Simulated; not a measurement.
# Ni2Na4O4, PBE: a self-consistent calculation at fixed positions

Program: an electronic-structure code (development build), plane waves with its own PAW datasets. The cell is strained, with displaced atoms. It was generated, and needn't be a real material.

## Input

Lengths are in Å, energies in eV and positions fractional. Keys for the starting density, mixing and convergence are left out.

```yaml
crystal:
  lattice:
    - [2.706173, -0.015509, 0.038885]
    - [1.38097, -4.892941, 0.053708]
    - [-0.114172, 0.05596, -8.144715]
  atoms:
    - { symbol: Ni, position: [0.216673, 0.734245, 0.976875] }
    - { symbol: Ni, position: [0.864615, 0.243592, 0.489849] }
    - { symbol: Na, position: [0.442557, 0.235446, 0.160635] }
    - { symbol: Na, position: [0.610108, 0.79591, 0.670008] }
    - { symbol: Na, position: [0.154909, 0.717403, 0.322217] }
    - { symbol: Na, position: [0.813952, 0.310827, 0.848093] }
    - { symbol: O, position: [0.463282, 0.015979, 0.42947] }
    - { symbol: O, position: [0.581011, 0.988666, 0.884088] }
    - { symbol: O, position: [0.327578, 0.454662, 0.60605] }
    - { symbol: O, position: [0.750121, 0.541162, 0.09353] }
kpoints:
  mp_grid: { grid: [7, 4, 3], shift: [0.0, 0.5, 0.5] }
magnetization:
  spin_polarized: false
scf:
  occupations: { method: fermi_dirac }
  lower_state_search: "off"
hamiltonian:
  pseudopotentials: { kind: paw }
  xc: pbe
basis:
  ecutwfc: 420
```

## Result

- Free energy: -19894.4210 eV per cell, -1989.4421 eV per atom (its zero depends on the PAW datasets)
- Energy extrapolated to zero smearing: -19894.3950 eV per cell
- Valence electrons: 96
- k-points at the start of the run: 42
- Spin: not polarised

Electrons near each atom are the smooth valence density's integral over a sphere (radii in Å: Ni 1.38, Na 1.40, O 0.95). The spheres may overlap, only waves up to 11 Å⁻¹ are summed, and the values aren't ionic charges.

| Atom | Electrons |
|---|---|
| Ni 1 | 18.35 |
| Ni 2 | 18.74 |
| Na 3 | 8.70 |
| Na 4 | 8.92 |
| Na 5 | 8.62 |
| Na 6 | 8.91 |
| O 7 | 5.76 |
| O 8 | 5.69 |
| O 9 | 5.67 |
| O 10 | 5.74 |

Long-wave Fourier components of the smooth valence density, as its integral over the cell times exp(-iG·r), in electrons:

| h k l | d, Å | Re | Im |
|---|---|---|---|
| 0 0 1 | 8.142 | 0.81 | 2.76 |
| 0 1 0 | 4.885 | -2.17 | -0.23 |
| 0 1 -1 | 4.214 | -2.44 | 17.6 |
| 0 1 1 | 4.164 | -7.10 | 19.7 |
| 0 0 2 | 4.071 | 22.5 | 5.57 |
| 0 1 -2 | 3.148 | 2.46 | -13.8 |
| 0 1 2 | 3.106 | -1.83 | 7.43 |
| 0 0 3 | 2.714 | -3.22 | 3.94 |
| 1 1 0 | 2.615 | 14.8 | -0.66 |
| 1 0 0 | 2.600 | -3.26 | 1.07 |
| 1 1 -1 | 2.512 | -5.09 | 8.21 |
| 1 0 -1 | 2.494 | 5.24 | -8.15 |
| 1 1 1 | 2.467 | 11.4 | 6.08 |
| 1 0 1 | 2.460 | -13.4 | -12.8 |

This state isn't known to be the ground state.
